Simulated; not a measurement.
# TmCo2Ge2, r2SCAN: a self-consistent calculation at fixed positions

Program: an electronic-structure code (development build), plane waves with its own PAW datasets. The cell is a known structure type with other elements put in, then strained and with its atoms displaced. It was generated, and needn't be a real material.

## Input

Lengths are in Å, energies in eV and positions fractional. Keys for the starting density, mixing and convergence are left out.

```yaml
crystal:
  lattice:
    - [-0.015835, 4.255896, -0.007149]
    - [4.250862, -0.015835, 0.009662]
    - [2.106251, 2.128365, -4.942279]
  atoms:
    - { symbol: Tm, position: [0.954812, 0.016947, 0.999877] }
    - { symbol: Co, position: [0.709448, 0.219475, 0.466246] }
    - { symbol: Co, position: [0.298396, 0.753065, 0.477467] }
    - { symbol: Ge, position: [0.380973, 0.452944, 0.222463] }
    - { symbol: Ge, position: [0.654277, 0.58673, 0.769884] }
kpoints:
  mp_grid: { grid: [5, 5, 4], shift: [0.0, 0.0, 0.0] }
magnetization:
  spin_polarized: false
scf:
  occupations: { method: gaussian, width: 0.2832 }
  lower_state_search: standard
hamiltonian:
  pseudopotentials: { kind: paw }
  xc: r2scan
basis:
  ecutwfc: 500
```

## Result

- Free energy: -31791.1548 eV per cell, -6358.2310 eV per atom (its zero depends on the PAW datasets)
- Energy extrapolated to zero smearing: -31790.9134 eV per cell
- Valence electrons: 85
- k-points at the start of the run: 51
- Spin: not polarised

Electrons near each atom are the smooth valence density's integral over a sphere (radii in Å: Tm 1.40, Co 1.39, Ge 1.40). The spheres may overlap, only waves up to 11 Å⁻¹ are summed, and the values aren't ionic charges.

| Atom | Electrons |
|---|---|
| Tm 1 | 20.80 |
| Co 2 | 16.56 |
| Co 3 | 16.65 |
| Ge 4 | 13.38 |
| Ge 5 | 13.21 |

Long-wave Fourier components of the smooth valence density, as its integral over the cell times exp(-iG·r), in electrons:

| h k l | d, Å | Re | Im |
|---|---|---|---|
| 0 0 1 | 4.944 | -6.72 | -5.23 |
| 1 0 1 | 3.914 | 7.29 | 8.03 |
| 0 1 0 | 3.912 | 0.78 | 0.86 |
| 1 0 0 | 3.904 | -4.97 | 6.84 |
| 0 1 1 | 3.899 | 2.16 | -1.76 |
| 1 -1 0 | 3.019 | 7.39 | 9.08 |
| 1 1 1 | 2.996 | 11.8 | -6.72 |
| 0 1 -1 | 2.610 | 17.4 | -2.11 |
| 1 0 2 | 2.610 | 13.4 | 1.00 |
| 1 0 -1 | 2.602 | 30.8 | 1.35 |
| 0 1 2 | 2.599 | 31.3 | -0.80 |
| 1 -1 1 | 2.583 | 45.6 | 7.33 |
| 1 -1 -1 | 2.570 | 30.1 | -1.03 |
| 1 1 0 | 2.563 | 40.3 | 2.68 |

This state isn't known to be the ground state.
